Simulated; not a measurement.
# Se2Sc2, r2SCAN: a self-consistent calculation at fixed positions

Program: an electronic-structure code (development build), plane waves with its own PAW datasets. The cell is strained, with displaced atoms. It was generated, and needn't be a real material.

## Input

Lengths are in Å, energies in eV and positions fractional. Keys for the starting density, mixing and convergence are left out.

```yaml
crystal:
  lattice:
    - [-2.643428, -0.012359, 2.642886]
    - [2.623717, 0.046214, 2.623175]
    - [0.058574, 5.408786, 0.033855]
  atoms:
    - { symbol: Se, position: [0.006111, 0.049319, 0.488953] }
    - { symbol: Se, position: [0.518021, 0.578345, 0.982673] }
    - { symbol: Sc, position: [0.96267, 0.030972, 0.023198] }
    - { symbol: Sc, position: [0.532024, 0.494937, 0.492246] }
kpoints:
  mp_grid: { grid: [5, 5, 4], shift: [0.5, 0.0, 0.5] }
magnetization:
  spin_polarized: false
scf:
  occupations: { method: fermi_dirac }
  lower_state_search: "off"
hamiltonian:
  pseudopotentials: { kind: paw }
  xc: r2scan
basis:
  ecutwfc: 500
```

## Result

- Free energy: -15243.8108 eV per cell, -3810.9527 eV per atom (its zero depends on the PAW datasets)
- Energy extrapolated to zero smearing: -15243.7688 eV per cell
- Valence electrons: 54
- k-points at the start of the run: 50
- Spin: not polarised

Electrons near each atom are the smooth valence density's integral over a sphere (radii in Å: Se 1.40, Sc 1.40). The spheres may overlap, only waves up to 11 Å⁻¹ are summed, and the values aren't ionic charges.

| Atom | Electrons |
|---|---|
| Se 1 | 15.48 |
| Se 2 | 15.47 |
| Sc 3 | 9.81 |
| Sc 4 | 9.78 |

Long-wave Fourier components of the smooth valence density, as the integral over the cell of the density times exp(-iG·r), in electrons:

| h k l | d, Å | Re | Im |
|---|---|---|---|
| 0 0 1 | 5.407 | -0.13 | -1.21 |
| 1 0 0 | 3.738 | 0.01 | 4.21 |
| 0 1 0 | 3.709 | 0.75 | 0.38 |
| 0 1 1 | 3.094 | -8.61 | 5.23 |
| 1 0 -1 | 3.084 | -9.66 | 4.51 |
| 1 0 1 | 3.066 | -9.40 | -0.71 |
| 0 1 -1 | 3.024 | -6.52 | 9.97 |
| 0 0 2 | 2.704 | 31.3 | 2.48 |
| 1 -1 0 | 2.633 | 29.4 | 7.39 |
| 1 1 0 | 2.633 | 28.7 | -9.76 |
| 1 -1 -1 | 2.388 | -0.74 | 4.82 |
| 1 1 1 | 2.379 | -0.78 | -1.78 |
| 1 1 -1 | 2.355 | -1.42 | -0.23 |
| 1 -1 1 | 2.347 | -0.63 | 3.50 |

This state isn't known to be the ground state.
